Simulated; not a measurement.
# SbCd2O6Nd, PBE: a self-consistent calculation at fixed positions

Program: an electronic-structure code (development build), plane waves with its own PAW datasets. The cell is a known structure type with other elements put in, at an estimated volume. It was generated, and needn't be a real material.

## Input

Lengths are in Å, energies in eV and positions fractional. Keys for the starting density, mixing and convergence are left out.

```yaml
crystal:
  lattice:
    - [0.0, 4.11072, 4.11072]
    - [4.11072, 0.0, 4.11072]
    - [4.11072, 4.11072, 0.0]
  atoms:
    - { symbol: Sb, position: [0.0, 0.0, 0.0] }
    - { symbol: Cd, position: [0.25, 0.25, 0.25] }
    - { symbol: Cd, position: [0.75, 0.75, 0.75] }
    - { symbol: O, position: [0.765, 0.235, 0.235] }
    - { symbol: O, position: [0.235, 0.765, 0.235] }
    - { symbol: O, position: [0.235, 0.765, 0.765] }
    - { symbol: O, position: [0.765, 0.235, 0.765] }
    - { symbol: O, position: [0.235, 0.235, 0.765] }
    - { symbol: O, position: [0.765, 0.765, 0.235] }
    - { symbol: Nd, position: [0.5, 0.5, 0.5] }
kpoints:
  mp_grid: { grid: [4, 4, 4], shift: [0.0, 0.0, 0.0] }
magnetization:
  spin_polarized: false
scf:
  occupations: { method: tetrahedron }
  lower_state_search: "off"
hamiltonian:
  pseudopotentials: { kind: paw }
  xc: pbe
basis:
  ecutwfc: 420
```

## Result

- Free energy: -33727.2643 eV per cell, -3372.7264 eV per atom (its zero depends on the PAW datasets)
- Valence electrons: 105
- k-points at the start of the run: 8
- Spin: not polarised

Electrons near each atom are the smooth valence density's integral over a sphere (radii in Å: Sb 1.40, Cd 1.40, O 0.95, Nd 1.40). The spheres may overlap, only waves up to 11 Å⁻¹ are summed, and the values aren't ionic charges.

| Atom | Electrons |
|---|---|
| Sb 1 | 14.41 |
| Cd 2 | 18.35 |
| Cd 3 | 18.35 |
| O 4 | 5.71 |
| O 5 | 5.71 |
| O 6 | 5.71 |
| O 7 | 5.71 |
| O 8 | 5.71 |
| O 9 | 5.71 |
| Nd 10 | 11.92 |

Long-wave Fourier components of the smooth valence density, as its integral over the cell times exp(-iG·r), in electrons:

| h k l | d, Å | Re | Im |
|---|---|---|---|
| 0 0 1 | 4.747 | 4.66 | 0.00 |
| 0 1 0 | 4.747 | 4.66 | 0.00 |
| 1 0 0 | 4.747 | 4.66 | 0.00 |
| 1 1 1 | 4.747 | 4.66 | 0.00 |
| 0 1 1 | 4.111 | -1.32 | 0.00 |
| 1 0 1 | 4.111 | -1.32 | 0.00 |
| 1 1 0 | 4.111 | -1.32 | 0.00 |
| 0 1 -1 | 2.907 | 32.5 | 0.00 |
| 1 0 -1 | 2.907 | 32.5 | 0.00 |
| 1 1 2 | 2.907 | 32.5 | 0.00 |
| 1 2 1 | 2.907 | 32.5 | 0.00 |
| 1 -1 0 | 2.907 | 32.5 | 0.00 |
| 2 1 1 | 2.907 | 32.5 | 0.00 |
| 0 1 2 | 2.479 | 1.84 | 0.00 |

This state isn't known to be the ground state.
